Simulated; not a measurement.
# Os2Pt, a composed functional: a self-consistent calculation at fixed positions

Program: an electronic-structure code (development build), plane waves with its own PAW datasets. The cell is a known structure type with other elements put in, at an estimated volume. It was generated, and needn't be a real material.

## Input

Lengths are in Å, energies in eV and positions fractional. Keys for the starting density, mixing and convergence are left out.

```yaml
crystal:
  lattice:
    - [4.3064769, 0.0, 0.0]
    - [-2.15323845, 3.72952165, 0.0]
    - [0.0, 0.0, 2.72230873]
  atoms:
    - { symbol: Os, position: [0.3333, 0.6667, 0.5] }
    - { symbol: Os, position: [0.6666, 0.3333, 0.5] }
    - { symbol: Pt, position: [0.0, 0.0, 0.0] }
kpoints:
  mp_grid: { grid: [5, 5, 7], shift: [0.0, 0.0, 0.0] }
magnetization:
  spin_polarized: false
scf:
  occupations: { method: fermi_dirac }
  lower_state_search: "off"
hamiltonian:
  pseudopotentials: { kind: paw }
  xc: { exchange: { pbe: 0.86, b88: 0.14 }, correlation: lda }
basis:
  ecutwfc: 420
```

## Result

- Free energy: -35574.6910 eV per cell, -11858.2303 eV per atom (its zero depends on the PAW datasets)
- Energy extrapolated to zero smearing: -35574.6344 eV per cell
- Valence electrons: 50
- k-points at the start of the run: 36
- Spin: not polarised

Electrons near each atom are the smooth valence density's integral over a sphere (radii in Å: Os 1.40, Pt 1.40). The spheres may overlap, only waves up to 11 Å⁻¹ are summed, and the values aren't ionic charges.

| Atom | Electrons |
|---|---|
| Os 1 | 15.20 |
| Os 2 | 15.20 |
| Pt 3 | 17.26 |

Long-wave Fourier components of the smooth valence density, as its integral over the cell times exp(-iG·r), in electrons:

| h k l | d, Å | Re | Im |
|---|---|---|---|
| 0 1 0 | 3.729 | 1.89 | 0.00 |
| 1 0 0 | 3.729 | 1.88 | 0.00 |
| 1 -1 0 | 3.729 | 1.88 | 0.00 |
| 0 0 1 | 2.722 | -6.44 | 0.00 |
| 0 1 1 | 2.199 | 13.5 | 0.00 |
| 0 1 -1 | 2.199 | 13.5 | 0.00 |
| 1 0 1 | 2.199 | 13.5 | 0.00 |
| 1 0 -1 | 2.199 | 13.5 | 0.00 |
| 1 -1 1 | 2.199 | 13.5 | 0.00 |
| 1 -1 -1 | 2.199 | 13.5 | 0.00 |
| 1 1 0 | 2.153 | 18.9 | 0.00 |
| 1 -2 0 | 2.153 | 18.9 | 0.00 |
| 2 -1 0 | 2.153 | 18.9 | 0.01 |
| 0 2 0 | 1.865 | 1.29 | 0.00 |

This state isn't known to be the ground state.
